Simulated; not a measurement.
# La2Hg3Se, PBE with spin-orbit coupling: a self-consistent calculation at fixed positions

Program: an electronic-structure code (development build), plane waves with its own PAW datasets. The cell is a crystal's, with a point defect. It was generated, and needn't be a real material.

## Input

Lengths are in Å, energies in eV and positions fractional. Keys for the starting density, mixing and convergence are left out.

```yaml
crystal:
  lattice:
    - [2.463089, 4.362175, -0.129371]
    - [-2.558891, 4.417487, -0.087022]
    - [-0.062183, -0.183446, 7.346644]
  atoms:
    - { symbol: La, position: [0.988799, 0.971397, 0.970567] }
    - { symbol: La, position: [0.983131, 0.0444, 0.522425] }
    - { symbol: Hg, position: [0.32038, 0.266485, 0.235922] }
    - { symbol: Hg, position: [0.346416, 0.355324, 0.760842] }
    - { symbol: Hg, position: [0.679466, 0.644679, 0.275635] }
    - { symbol: Se, position: [0.639792, 0.701384, 0.779678] }
kpoints:
  mp_grid: { grid: [4, 4, 3], shift: [0.0, 0.0, 0.5] }
magnetization:
  noncollinear: true
  spin_orbit: true
scf:
  occupations: { method: fermi_dirac, width: 0.0308 }
hamiltonian:
  pseudopotentials: { kind: paw_fr }
  xc: pbe
basis:
  ecutwfc: 420
```

## Result

- Free energy: -59545.9156 eV per cell, -9924.3193 eV per atom (its zero depends on the PAW datasets)
- Energy extrapolated to zero smearing: -59545.9097 eV per cell
- Valence electrons: 98
- k-points at the start of the run: 26
- Spin: spinor wavefunctions, with every site's spin moment under 0.01 μB

Electrons near each atom are the smooth valence density's integral over a sphere (radii in Å: La 1.40, Hg 1.40, Se 1.40). The spheres may overlap, only waves up to 11 Å⁻¹ are summed, and the values aren't ionic charges.

| Atom | Electrons |
|---|---|
| La 1 | 8.22 |
| La 2 | 8.17 |
| Hg 3 | 18.64 |
| Hg 4 | 18.69 |
| Hg 5 | 18.63 |
| Se 6 | 15.01 |

Long-wave Fourier components of the smooth valence density, as its integral over the cell times exp(-iG·r), in electrons:

| h k l | d, Å | Re | Im |
|---|---|---|---|
| 0 0 1 | 7.339 | 2.62 | -0.58 |
| 0 1 0 | 4.400 | -12.5 | -3.87 |
| 1 1 0 | 4.385 | -19.8 | -1.36 |
| 1 0 0 | 4.315 | -18.1 | -1.76 |
| 1 1 -1 | 3.850 | 7.63 | -5.73 |
| 0 1 -1 | 3.790 | 3.33 | 1.22 |
| 1 0 -1 | 3.786 | -3.97 | -0.72 |
| 0 1 1 | 3.758 | -3.04 | 0.26 |
| 1 1 1 | 3.684 | -10.8 | 13.6 |
| 0 0 2 | 3.670 | -43.5 | 8.93 |
| 1 0 1 | 3.657 | 0.76 | -4.35 |
| 1 1 -2 | 2.886 | 25.3 | 3.43 |
| 1 0 -2 | 2.852 | 36.5 | 6.89 |
| 0 1 -2 | 2.831 | 32.7 | 6.23 |

This state isn't known to be the ground state.
